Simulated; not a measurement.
# HfF6Rb2, r2SCAN: a self-consistent calculation at fixed positions

Program: an electronic-structure code (development build), plane waves with its own PAW datasets. The cell matches entry 1534288 of the Crystallography Open Database, at 1.020 times its volume per atom.

## Input

Lengths are in Å, energies in eV and positions fractional. Keys for the starting density, mixing and convergence are left out.

```yaml
crystal:
  lattice:
    - [6.174303, 0.0, 0.0]
    - [-3.087152, 5.347104, 0.0]
    - [0.0, 0.0, 4.846637]
  atoms:
    - { symbol: Hf, position: [0.0, 0.0, 0.0] }
    - { symbol: F, position: [0.167, 0.833, 0.206] }
    - { symbol: F, position: [0.167, 0.334, 0.206] }
    - { symbol: F, position: [0.666, 0.833, 0.206] }
    - { symbol: F, position: [0.833, 0.167, 0.794] }
    - { symbol: F, position: [0.334, 0.167, 0.794] }
    - { symbol: F, position: [0.833, 0.666, 0.794] }
    - { symbol: Rb, position: [0.3333, 0.6667, 0.691] }
    - { symbol: Rb, position: [0.6667, 0.3333, 0.309] }
kpoints:
  mp_grid: { grid: [4, 4, 4], shift: [0.0, 0.0, 0.5] }
magnetization:
  spin_polarized: false
scf:
  occupations: { method: gaussian, width: 0.1298 }
  lower_state_search: "off"
hamiltonian:
  pseudopotentials: { kind: paw }
  xc: r2scan
basis:
  ecutwfc: 500
```

## Result

- Free energy: -27163.1199 eV per cell, -3018.1244 eV per atom (its zero depends on the PAW datasets)
- Energy extrapolated to zero smearing: -27163.1199 eV per cell
- Valence electrons: 86
- k-points at the start of the run: 20
- Spin: not polarised

Electrons near each atom are the smooth valence density's integral over a sphere (radii in Å: Hf 1.40, F 0.96, Rb 1.40). The spheres may overlap, only waves up to 11 Å⁻¹ are summed, and the values aren't ionic charges.

| Atom | Electrons |
|---|---|
| Hf 1 | 24.23 |
| F 2 | 6.75 |
| F 3 | 6.75 |
| F 4 | 6.75 |
| F 5 | 6.75 |
| F 6 | 6.75 |
| F 7 | 6.75 |
| Rb 8 | 7.45 |
| Rb 9 | 7.45 |

Long-wave Fourier components of the smooth valence density, as its integral over the cell times exp(-iG·r), in electrons:

| h k l | d, Å | Re | Im |
|---|---|---|---|
| 1 -1 0 | 5.347 | 21.8 | 0.00 |
| 0 1 0 | 5.347 | 21.8 | 0.00 |
| 1 0 0 | 5.347 | 21.8 | 0.00 |
| 0 0 1 | 4.847 | 27.5 | 0.00 |
| 1 -1 1 | 3.591 | 24.3 | 0.00 |
| 1 -1 -1 | 3.591 | 20.7 | 0.00 |
| 0 1 1 | 3.591 | 24.3 | 0.00 |
| 0 1 -1 | 3.591 | 20.7 | 0.00 |
| 1 0 1 | 3.591 | 20.7 | 0.00 |
| 1 0 -1 | 3.591 | 24.3 | 0.00 |
| 1 -2 0 | 3.087 | 14.9 | 0.00 |
| 2 -1 0 | 3.087 | 14.9 | 0.00 |
| 1 1 0 | 3.087 | 14.9 | 0.00 |
| 2 -2 0 | 2.674 | -3.11 | 0.00 |

This state isn't known to be the ground state.
